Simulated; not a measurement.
# Cd2Yb, LDA: a self-consistent calculation at fixed positions

Program: an electronic-structure code (development build), plane waves with its own PAW datasets. The cell is a known structure type with other elements put in, at an estimated volume. It was generated, and needn't be a real material.

## Input

Lengths are in Å, energies in eV and positions fractional. Keys for the starting density, mixing and convergence are left out.

```yaml
crystal:
  lattice:
    - [4.888856, 0.0, 0.0]
    - [-2.444428, 4.233877, 0.0]
    - [0.0, 0.0, 3.3397]
  atoms:
    - { symbol: Cd, position: [0.3333, 0.6667, 0.43] }
    - { symbol: Cd, position: [0.6667, 0.3333, 0.57] }
    - { symbol: Yb, position: [0.0, 0.0, 0.0] }
kpoints:
  mp_grid: { grid: [4, 4, 5], shift: [0.0, 0.0, 0.5] }
magnetization:
  spin_polarized: false
scf:
  occupations: { method: cold, width: 0.0142 }
  lower_state_search: "off"
hamiltonian:
  pseudopotentials: { kind: paw }
  xc: lda
basis:
  ecutwfc: 420
```

## Result

- Free energy: -29797.3106 eV per cell, -9932.4369 eV per atom (its zero depends on the PAW datasets)
- Energy extrapolated to zero smearing: -29797.3105 eV per cell
- Valence electrons: 64
- k-points at the start of the run: 27
- Spin: not polarised

Electrons near each atom are the smooth valence density's integral over a sphere (radii in Å: Cd 1.40, Yb 1.40). The spheres may overlap, only waves up to 11 Å⁻¹ are summed, and the values aren't ionic charges.

| Atom | Electrons |
|---|---|
| Cd 1 | 18.86 |
| Cd 2 | 18.86 |
| Yb 3 | 22.08 |

Long-wave Fourier components of the smooth valence density, as the integral over the cell of the density times exp(-iG·r), in electrons:

| h k l | d, Å | Re | Im |
|---|---|---|---|
| 1 0 0 | 4.234 | 3.19 | 0.00 |
| 0 1 0 | 4.234 | 3.19 | 0.00 |
| 1 -1 0 | 4.234 | 3.18 | 0.00 |
| 0 0 1 | 3.340 | -8.65 | 0.00 |
| 0 1 1 | 2.622 | 35.0 | 0.00 |
| 0 1 -1 | 2.622 | 17.1 | 0.00 |
| 1 0 1 | 2.622 | 17.1 | 0.00 |
| 1 0 -1 | 2.622 | 35.0 | 0.00 |
| 1 -1 1 | 2.622 | 35.0 | 0.00 |
| 1 -1 -1 | 2.622 | 17.1 | 0.00 |
| 1 1 0 | 2.444 | 37.0 | 0.00 |
| 2 -1 0 | 2.444 | 37.0 | 0.00 |
| 1 -2 0 | 2.444 | 37.0 | 0.00 |
| 2 0 0 | 2.117 | 2.85 | 0.00 |

This state isn't known to be the ground state.
